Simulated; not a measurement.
# YbRu2S2, r2SCAN: a self-consistent calculation at fixed positions

Program: an electronic-structure code (development build), plane waves with its own PAW datasets. The cell is a known structure type with other elements put in, at an estimated volume. It was generated, and needn't be a real material.

## Input

Lengths are in Å, energies in eV and positions fractional. Keys for the starting density, mixing and convergence are left out.

```yaml
crystal:
  lattice:
    - [0.0, 4.270045, 0.0]
    - [4.270045, 0.0, 0.0]
    - [2.135023, 2.135023, -5.03478]
  atoms:
    - { symbol: Yb, position: [0.0, 0.0, 0.0] }
    - { symbol: Ru, position: [0.75, 0.25, 0.5] }
    - { symbol: Ru, position: [0.25, 0.75, 0.5] }
    - { symbol: S, position: [0.375, 0.375, 0.25] }
    - { symbol: S, position: [0.625, 0.625, 0.75] }
kpoints:
  mp_grid: { grid: [5, 5, 4], shift: [0.0, 0.0, 0.5] }
magnetization:
  spin_polarized: false
scf:
  occupations: { method: fermi_dirac }
  lower_state_search: "off"
hamiltonian:
  pseudopotentials: { kind: paw }
  xc: r2scan
basis:
  ecutwfc: 500
```

## Result

- Free energy: -27401.0927 eV per cell, -5480.2185 eV per atom (its zero depends on the PAW datasets)
- Energy extrapolated to zero smearing: -27401.0028 eV per cell
- Valence electrons: 68
- k-points at the start of the run: 30
- Spin: not polarised

Electrons near each atom are the smooth valence density's integral over a sphere (radii in Å: Yb 1.40, Ru 1.40, S 1.32). The spheres may overlap, only waves up to 11 Å⁻¹ are summed, and the values aren't ionic charges.

| Atom | Electrons |
|---|---|
| Yb 1 | 21.95 |
| Ru 2 | 15.14 |
| Ru 3 | 15.14 |
| S 4 | 5.47 |
| S 5 | 5.47 |

Long-wave Fourier components of the smooth valence density, as its integral over the cell times exp(-iG·r), in electrons:

| h k l | d, Å | Re | Im |
|---|---|---|---|
| 0 0 1 | 5.035 | -6.03 | 0.00 |
| 0 1 1 | 3.931 | 13.6 | 0.00 |
| 1 0 1 | 3.931 | 13.6 | 0.00 |
| 0 1 0 | 3.931 | 13.6 | 0.00 |
| 1 0 0 | 3.931 | 13.6 | 0.00 |
| 1 -1 0 | 3.019 | 2.18 | 0.00 |
| 1 1 1 | 3.019 | 2.18 | 0.00 |
| 0 1 2 | 2.639 | 17.9 | 0.00 |
| 0 1 -1 | 2.639 | 17.9 | 0.00 |
| 1 0 2 | 2.639 | 17.9 | 0.00 |
| 1 0 -1 | 2.639 | 17.9 | 0.00 |
| 1 1 0 | 2.589 | 31.6 | 0.00 |
| 1 1 2 | 2.589 | 31.6 | 0.00 |
| 1 -1 1 | 2.589 | 31.6 | 0.00 |

This state isn't known to be the ground state.
